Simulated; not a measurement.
# Sn4La2Cu2, PBE: a self-consistent calculation at fixed positions

Program: an electronic-structure code (development build), plane waves with its own PAW datasets. The cell is a known structure type with other elements put in, at an estimated volume. It was generated, and needn't be a real material.

## Input

Lengths are in Å, energies in eV and positions fractional. Keys for the starting density, mixing and convergence are left out.

```yaml
crystal:
  lattice:
    - [4.644135, 0.0, 0.0]
    - [2.322068, -9.933571, 0.0]
    - [0.0, 0.0, -4.593324]
  atoms:
    - { symbol: Sn, position: [0.042, 0.916, 0.75] }
    - { symbol: Sn, position: [0.958, 0.084, 0.25] }
    - { symbol: La, position: [0.391, 0.218, 0.75] }
    - { symbol: La, position: [0.609, 0.782, 0.25] }
    - { symbol: Sn, position: [0.751, 0.498, 0.75] }
    - { symbol: Sn, position: [0.249, 0.502, 0.25] }
    - { symbol: Cu, position: [0.174, 0.652, 0.75] }
    - { symbol: Cu, position: [0.826, 0.348, 0.25] }
kpoints:
  mp_grid: { grid: [4, 2, 4], shift: [0.5, 0.5, 0.5] }
magnetization:
  spin_polarized: false
scf:
  occupations: { method: methfessel_paxton, width: 0.2493 }
  lower_state_search: "off"
hamiltonian:
  pseudopotentials: { kind: paw }
  xc: pbe
basis:
  ecutwfc: 420
```

## Result

- Free energy: -49851.4249 eV per cell, -6231.4281 eV per atom (its zero depends on the PAW datasets)
- Energy extrapolated to zero smearing: -49851.4277 eV per cell
- Valence electrons: 116
- k-points at the start of the run: 8
- Spin: not polarised

Electrons near each atom are the smooth valence density's integral over a sphere (radii in Å: Sn 1.40, La 1.40, Cu 1.40). The spheres may overlap, only waves up to 11 Å⁻¹ are summed, and the values aren't ionic charges.

| Atom | Electrons |
|---|---|
| Sn 1 | 12.33 |
| Sn 2 | 12.33 |
| La 3 | 8.10 |
| La 4 | 8.10 |
| Sn 5 | 12.28 |
| Sn 6 | 12.28 |
| Cu 7 | 18.47 |
| Cu 8 | 18.47 |

Long-wave Fourier components of the smooth valence density, as its integral over the cell times exp(-iG·r), in electrons:

| h k l | d, Å | Re | Im |
|---|---|---|---|
| 0 1 0 | 9.934 | -21.0 | 0.00 |
| 0 2 0 | 4.967 | 8.68 | 0.00 |
| 1 0 0 | 4.522 | 25.9 | 0.00 |
| 1 1 0 | 4.522 | 25.9 | 0.00 |
| 0 1 1 | 4.169 | -25.0 | 0.00 |
| 0 1 -1 | 4.169 | 25.0 | 0.00 |
| 1 2 0 | 3.802 | -13.2 | 0.00 |
| 1 -1 0 | 3.802 | -13.2 | 0.00 |
| 0 2 1 | 3.372 | 16.4 | 0.00 |
| 0 2 -1 | 3.372 | -16.4 | 0.00 |
| 0 3 0 | 3.311 | 6.25 | 0.00 |
| 1 1 1 | 3.223 | -19.4 | 0.00 |
| 1 1 -1 | 3.223 | 19.4 | 0.00 |
| 1 0 1 | 3.223 | 19.4 | 0.00 |

This state isn't known to be the ground state.
